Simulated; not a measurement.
# Al2Ca3B2, r2SCAN: a self-consistent calculation at fixed positions

Program: an electronic-structure code (development build), plane waves with its own PAW datasets. The cell is a known structure type with other elements put in, at an estimated volume. It was generated, and needn't be a real material.

## Input

Lengths are in Å, energies in eV and positions fractional. Keys for the starting density, mixing and convergence are left out.

```yaml
crystal:
  lattice:
    - [0.0, 0.0, 4.371148]
    - [3.820934, 0.0, 0.0]
    - [1.910467, 8.711729, -2.185574]
  atoms:
    - { symbol: Al, position: [0.4323, 0.0677, 0.8646] }
    - { symbol: Al, position: [0.5677, 0.9323, 0.1354] }
    - { symbol: Ca, position: [0.1858, 0.8142, 0.3716] }
    - { symbol: Ca, position: [0.8142, 0.1858, 0.6284] }
    - { symbol: Ca, position: [0.0, 0.5, 0.0] }
    - { symbol: B, position: [0.3563, 0.6437, 0.7126] }
    - { symbol: B, position: [0.6437, 0.3563, 0.2874] }
kpoints:
  mp_grid: { grid: [4, 5, 2], shift: [0.5, 0.0, 0.0] }
magnetization:
  spin_polarized: false
scf:
  occupations: { method: gaussian, width: 0.0864 }
  lower_state_search: "off"
hamiltonian:
  pseudopotentials: { kind: paw }
  xc: r2scan
basis:
  ecutwfc: 500
```

## Result

- Free energy: -6858.2656 eV per cell, -979.7522 eV per atom (its zero depends on the PAW datasets)
- Energy extrapolated to zero smearing: -6858.2570 eV per cell
- Valence electrons: 42
- k-points at the start of the run: 20
- Spin: not polarised

Electrons near each atom are the smooth valence density's integral over a sphere (radii in Å: Al 1.40, Ca 1.40, B 1.15). The spheres may overlap, only waves up to 11 Å⁻¹ are summed, and the values aren't ionic charges.

| Atom | Electrons |
|---|---|
| Al 1 | 2.29 |
| Al 2 | 2.29 |
| Ca 3 | 8.42 |
| Ca 4 | 8.42 |
| Ca 5 | 8.47 |
| B 6 | 2.42 |
| B 7 | 2.42 |

Long-wave Fourier components of the smooth valence density, as its integral over the cell times exp(-iG·r), in electrons:

| h k l | d, Å | Re | Im |
|---|---|---|---|
| 0 0 1 | 8.712 | -1.45 | 0.00 |
| 0 0 2 | 4.356 | 2.32 | 0.00 |
| 1 0 0 | 4.240 | 7.57 | 0.00 |
| 1 0 -1 | 4.240 | 7.57 | 0.00 |
| 0 1 0 | 3.732 | -1.85 | 0.00 |
| 0 1 1 | 3.732 | -1.85 | 0.00 |
| 1 0 1 | 3.493 | -2.77 | 0.00 |
| 1 0 -2 | 3.493 | -2.76 | 0.00 |
| 0 1 2 | 3.192 | -13.6 | 0.00 |
| 0 1 -1 | 3.192 | -13.6 | 0.00 |
| 0 0 3 | 2.904 | 14.9 | 0.00 |
| 1 1 0 | 2.877 | 7.13 | 0.00 |
| 1 -1 -1 | 2.877 | 7.13 | 0.00 |
| 1 1 1 | 2.732 | -13.3 | 0.00 |

This state isn't known to be the ground state.
